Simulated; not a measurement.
# B4Ce2, PBE: a self-consistent calculation at fixed positions

Program: an electronic-structure code (development build), plane waves with its own PAW datasets. The cell is a known structure type with other elements put in, then strained and with its atoms displaced. It was generated, and needn't be a real material.

## Input

Lengths are in Å, energies in eV and positions fractional. Keys for the starting density, mixing and convergence are left out.

```yaml
crystal:
  lattice:
    - [-0.110941, 3.776476, 0.061706]
    - [3.781387, -0.110941, 0.015703]
    - [1.809349, 1.731089, -6.015823]
  atoms:
    - { symbol: B, position: [0.409613, 0.409211, 0.170556] }
    - { symbol: B, position: [0.15337, 0.67984, 0.662437] }
    - { symbol: B, position: [0.331931, 0.814267, 0.341012] }
    - { symbol: B, position: [0.571544, 0.592034, 0.829936] }
    - { symbol: Ce, position: [0.010964, 0.008809, 0.992461] }
    - { symbol: Ce, position: [0.755962, 0.264359, 0.497252] }
kpoints:
  mp_grid: { grid: [5, 5, 3], shift: [0.0, 0.5, 0.0] }
magnetization:
  spin_polarized: false
scf:
  occupations: { method: fermi_dirac }
  lower_state_search: "off"
hamiltonian:
  pseudopotentials: { kind: paw }
  xc: pbe
basis:
  ecutwfc: 420
```

## Result

- Free energy: -13775.7546 eV per cell, -2295.9591 eV per atom (its zero depends on the PAW datasets)
- Energy extrapolated to zero smearing: -13775.6617 eV per cell
- Valence electrons: 36
- k-points at the start of the run: 38
- Spin: not polarised

Electrons near each atom are the smooth valence density's integral over a sphere (radii in Å: B 1.15, Ce 1.40). The spheres may overlap, only waves up to 11 Å⁻¹ are summed, and the values aren't ionic charges.

| Atom | Electrons |
|---|---|
| B 1 | 2.62 |
| B 2 | 2.68 |
| B 3 | 2.66 |
| B 4 | 2.63 |
| Ce 5 | 9.41 |
| Ce 6 | 9.44 |

Long-wave Fourier components of the smooth valence density, as its integral over the cell times exp(-iG·r), in electrons:

| h k l | d, Å | Re | Im |
|---|---|---|---|
| 0 0 1 | 6.052 | -0.28 | 0.30 |
| 1 0 0 | 3.634 | 3.33 | 2.45 |
| 0 1 0 | 3.615 | 2.45 | -3.11 |
| 0 1 1 | 3.595 | 3.37 | 3.03 |
| 1 0 1 | 3.566 | 2.76 | -3.11 |
| 0 0 2 | 3.026 | 6.40 | 0.64 |
| 1 0 -1 | 2.802 | 3.70 | -4.38 |
| 0 1 -1 | 2.771 | 4.44 | 3.06 |
| 1 -1 0 | 2.750 | 0.00 | -0.17 |
| 0 1 2 | 2.744 | 3.53 | -3.66 |
| 1 0 2 | 2.710 | 3.81 | 3.48 |
| 1 1 1 | 2.593 | -0.01 | 0.12 |
| 1 -1 -1 | 2.520 | 8.14 | 0.03 |
| 1 -1 1 | 2.488 | 8.12 | 0.38 |

This state isn't known to be the ground state.
